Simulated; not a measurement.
# Ge4Se8Sn, r2SCAN: a self-consistent calculation at fixed positions

Program: an electronic-structure code (development build), plane waves with its own PAW datasets. The cell is a crystal's, with a point defect. It was generated, and needn't be a real material.

## Input

Lengths are in Å, energies in eV and positions fractional. Keys for the starting density, mixing and convergence are left out.

```yaml
crystal:
  lattice:
    - [0.111369, 6.334267, 5.825791]
    - [4.997452, -3.147001, 2.984278]
    - [4.894686, 3.153936, -2.807346]
  atoms:
    - { symbol: Ge, position: [0.13463, 0.121446, 0.875663] }
    - { symbol: Ge, position: [0.626409, 0.611092, 0.377988] }
    - { symbol: Ge, position: [0.379746, 0.370338, 0.621016] }
    - { symbol: Ge, position: [0.856969, 0.871991, 0.164688] }
    - { symbol: Se, position: [0.118623, 0.008055, 0.226882] }
    - { symbol: Se, position: [0.614238, 0.520404, 0.738203] }
    - { symbol: Se, position: [0.390004, 0.486543, 0.285616] }
    - { symbol: Se, position: [0.900278, 0.996422, 0.768658] }
    - { symbol: Se, position: [0.15046, 0.47889, 0.767505] }
    - { symbol: Se, position: [0.651454, 0.970688, 0.264421] }
    - { symbol: Se, position: [0.353545, 0.011382, 0.757576] }
    - { symbol: Se, position: [0.839024, 0.521364, 0.23647] }
    - { symbol: Sn, position: [0.212347, 0.733151, 0.062661] }
kpoints:
  mp_grid: { grid: [2, 3, 3], shift: [0.5, 0.0, 0.0] }
magnetization:
  spin_polarized: false
scf:
  occupations: { method: cold, width: 0.1094 }
  lower_state_search: "off"
hamiltonian:
  pseudopotentials: { kind: paw }
  xc: r2scan
basis:
  ecutwfc: 500
```

## Result

- Free energy: -67072.1438 eV per cell, -5159.3957 eV per atom (its zero depends on the PAW datasets)
- Energy extrapolated to zero smearing: -67072.1468 eV per cell
- Valence electrons: 198
- k-points at the start of the run: 9
- Spin: not polarised

Electrons near each atom are the smooth valence density's integral over a sphere (radii in Å: Ge 1.40, Se 1.40, Sn 1.40). The spheres may overlap, only waves up to 11 Å⁻¹ are summed, and the values aren't ionic charges.

| Atom | Electrons |
|---|---|
| Ge 1 | 13.58 |
| Ge 2 | 13.57 |
| Ge 3 | 13.42 |
| Ge 4 | 13.62 |
| Se 5 | 15.31 |
| Se 6 | 15.07 |
| Se 7 | 15.33 |
| Se 8 | 15.01 |
| Se 9 | 15.18 |
| Se 10 | 15.45 |
| Se 11 | 15.29 |
| Se 12 | 15.31 |
| Sn 13 | 12.46 |

Long-wave Fourier components of the smooth valence density, as its integral over the cell times exp(-iG·r), in electrons:

| h k l | d, Å | Re | Im |
|---|---|---|---|
| 1 0 0 | 8.573 | 0.40 | -11.9 |
| 0 1 0 | 6.541 | -1.71 | 13.2 |
| 0 0 1 | 6.376 | 10.0 | -5.96 |
| 1 0 1 | 5.327 | 64.1 | -13.5 |
| 1 -1 0 | 5.321 | 56.0 | -3.46 |
| 1 1 0 | 5.088 | 11.6 | 0.20 |
| 0 1 1 | 4.944 | 57.8 | 9.48 |
| 1 0 -1 | 4.929 | 0.17 | -12.0 |
| 1 1 1 | 4.335 | 10.3 | -4.20 |
| 2 0 0 | 4.287 | -20.8 | -6.06 |
| 0 1 -1 | 4.263 | -5.36 | 8.39 |
| 1 -1 -1 | 4.232 | -12.5 | -3.75 |
| 1 -1 1 | 3.952 | -13.8 | -2.01 |
| 2 0 1 | 3.699 | -11.6 | 2.24 |

This state isn't known to be the ground state.
